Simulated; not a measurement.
# Ag3Tb3Ge3, PBE: a self-consistent calculation at fixed positions

Program: an electronic-structure code (development build), plane waves with its own PAW datasets. The cell is strained, with displaced atoms. It was generated, and needn't be a real material.

## Input

Lengths are in Å, energies in eV and positions fractional. Keys for the starting density, mixing and convergence are left out.

```yaml
crystal:
  lattice:
    - [6.882605, 0.002634, -0.071466]
    - [-3.439022, 6.067102, 0.081911]
    - [-0.041363, 0.030862, 4.209495]
  atoms:
    - { symbol: Ag, position: [0.982951, 0.997674, 0.007766] }
    - { symbol: Tb, position: [0.585727, 0.005525, 0.014163] }
    - { symbol: Tb, position: [0.428491, 0.422259, 0.027712] }
    - { symbol: Tb, position: [0.997624, 0.583437, 0.007426] }
    - { symbol: Ge, position: [0.253551, 0.993005, 0.511487] }
    - { symbol: Ge, position: [0.764162, 0.759752, 0.496123] }
    - { symbol: Ge, position: [0.998225, 0.243415, 0.514322] }
    - { symbol: Ag, position: [0.326242, 0.665982, 0.482921] }
    - { symbol: Ag, position: [0.677107, 0.329027, 0.52287] }
kpoints:
  mp_grid: { grid: [3, 3, 4], shift: [0.5, 0.0, 0.5] }
magnetization:
  spin_polarized: false
scf:
  occupations: { method: fermi_dirac }
  lower_state_search: "off"
hamiltonian:
  pseudopotentials: { kind: paw }
  xc: pbe
basis:
  ecutwfc: 420
```

## Result

- Free energy: -65475.5168 eV per cell, -7275.0574 eV per atom (its zero depends on the PAW datasets)
- Energy extrapolated to zero smearing: -65474.2938 eV per cell
- Valence electrons: 156
- k-points at the start of the run: 18
- Spin: not polarised

Electrons near each atom are the smooth valence density's integral over a sphere (radii in Å: Ag 1.40, Tb 1.40, Ge 1.40). The spheres may overlap, only waves up to 11 Å⁻¹ are summed, and the values aren't ionic charges.

| Atom | Electrons |
|---|---|
| Ag 1 | 18.37 |
| Tb 2 | 17.01 |
| Tb 3 | 16.94 |
| Tb 4 | 16.99 |
| Ge 5 | 12.95 |
| Ge 6 | 12.96 |
| Ge 7 | 12.99 |
| Ag 8 | 18.38 |
| Ag 9 | 18.41 |

Long-wave Fourier components of the smooth valence density, as its integral over the cell times exp(-iG·r), in electrons:

| h k l | d, Å | Re | Im |
|---|---|---|---|
| 0 1 0 | 6.068 | 1.86 | 0.47 |
| 1 0 0 | 5.989 | 2.47 | 3.61 |
| 1 -1 0 | 5.984 | -1.96 | 0.59 |
| 0 0 1 | 4.208 | -6.18 | -3.09 |
| 1 1 0 | 3.489 | 17.5 | 6.19 |
| 1 -2 0 | 3.486 | 13.8 | 3.43 |
| 1 -1 -1 | 3.483 | 6.49 | 2.22 |
| 0 1 1 | 3.483 | 9.79 | 1.18 |
| 1 0 -1 | 3.460 | 7.91 | 0.14 |
| 2 -1 0 | 3.441 | 15.7 | 0.50 |
| 0 1 -1 | 3.434 | 2.90 | -1.34 |
| 1 0 1 | 3.427 | 3.08 | 5.00 |
| 1 -1 1 | 3.403 | 12.2 | -1.81 |
| 0 2 0 | 3.034 | 13.9 | -0.07 |

This state isn't known to be the ground state.
